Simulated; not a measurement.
# Mn2Cr4O8, PBE +U: a self-consistent calculation at fixed positions

Program: an electronic-structure code (development build), plane waves with its own PAW datasets. The cell is a known structure type with other elements put in, at an estimated volume. It was generated, and needn't be a real material.

## Input

Lengths are in Å, energies in eV and positions fractional. Keys for the starting density, mixing and convergence are left out.

```yaml
crystal:
  lattice:
    - [0.0, 3.9073481, 3.9073481]
    - [3.9073481, 0.0, 3.9073481]
    - [3.9073481, 3.9073481, 0.0]
  atoms:
    - { symbol: Mn, position: [0.125, 0.125, 0.125], spin: 4.5 }
    - { symbol: Mn, position: [0.875, 0.875, 0.875], spin: 4.5 }
    - { symbol: Cr, position: [0.5, 0.5, 0.5], spin: 3.0 }
    - { symbol: Cr, position: [0.0, 0.5, 0.5], spin: 3.0 }
    - { symbol: Cr, position: [0.5, 0.5, 0.0], spin: 3.0 }
    - { symbol: Cr, position: [0.5, 0.0, 0.5], spin: 3.0 }
    - { symbol: O, position: [0.2654, 0.2654, 0.2654] }
    - { symbol: O, position: [0.2962, 0.7346, 0.7346] }
    - { symbol: O, position: [0.2654, 0.2654, 0.7038] }
    - { symbol: O, position: [0.7346, 0.2962, 0.7346] }
    - { symbol: O, position: [0.7038, 0.2654, 0.2654] }
    - { symbol: O, position: [0.7346, 0.7346, 0.7346] }
    - { symbol: O, position: [0.2654, 0.7038, 0.2654] }
    - { symbol: O, position: [0.7346, 0.7346, 0.2962] }
kpoints:
  mp_grid: { grid: [4, 4, 4], shift: [0.0, 0.0, 0.0] }
magnetization:
  spin_polarized: true
scf:
  occupations: { method: fermi_dirac }
hamiltonian:
  pseudopotentials: { kind: paw }
  xc: pbe
  hubbard:
    projectors: all-electron-ortho-atomic
    sites: [{ species: Mn, l: d, u_eff: 4.45 }]
basis:
  ecutwfc: 420
```

## Result

- Free energy: -25845.4377 eV per cell, -1846.1027 eV per atom (its zero depends on the PAW datasets)
- Energy extrapolated to zero smearing: -25845.4361 eV per cell
- Valence electrons: 134
- k-points at the start of the run: 36 (the crystal's symmetry wasn't imposed)
- Spin: collinear
- Total spin moment of the cell: about 4.0 μB

Electrons near each atom are the smooth valence density's integral over a sphere (radii in Å: Mn 1.40, Cr 1.40, O 0.95). The spheres may overlap, only waves up to 11 Å⁻¹ are summed, and the values aren't ionic charges. The spin moments are the program's own, from other spheres that don't overlap.

| Atom | Electrons | Spin moment, μB |
|---|---|---|
| Mn 1 | 15.22 | 3.73 |
| Mn 2 | 15.22 | 3.73 |
| Cr 3 | 15.85 | -2.06 |
| Cr 4 | 15.84 | 2.04 |
| Cr 5 | 15.85 | -2.06 |
| Cr 6 | 15.85 | -2.06 |
| O 7 | 6.00 | 0.01 |
| O 8 | 6.00 | -0.03 |
| O 9 | 6.00 | 0.01 |
| O 10 | 6.00 | 0.01 |
| O 11 | 6.00 | -0.03 |
| O 12 | 6.00 | 0.01 |
| O 13 | 6.00 | 0.01 |
| O 14 | 6.00 | 0.01 |

Long-wave Fourier components of the smooth valence density, as its integral over the cell times exp(-iG·r), in electrons:

| h k l | d, Å | Re | Im |
|---|---|---|---|
| 0 1 0 | 4.512 | -11.4 | 0.00 |
| 1 0 0 | 4.512 | -11.5 | 0.00 |
| 0 0 1 | 4.512 | -11.4 | 0.00 |
| 1 1 1 | 4.512 | 11.4 | 0.00 |
| 1 -1 0 | 2.763 | 20.9 | 0.00 |
| 0 1 -1 | 2.763 | 20.9 | 0.00 |
| 1 0 -1 | 2.763 | 20.9 | 0.00 |
| 1 2 1 | 2.763 | -20.9 | 0.00 |
| 2 1 1 | 2.763 | -20.9 | 0.00 |
| 1 1 2 | 2.763 | -20.9 | 0.00 |
| 0 2 1 | 2.356 | -26.6 | 0.00 |
| 1 1 -1 | 2.356 | 26.6 | 0.00 |
| 1 2 0 | 2.356 | -26.6 | 0.00 |
| 1 -1 1 | 2.356 | 26.6 | 0.00 |

This state isn't known to be the ground state.
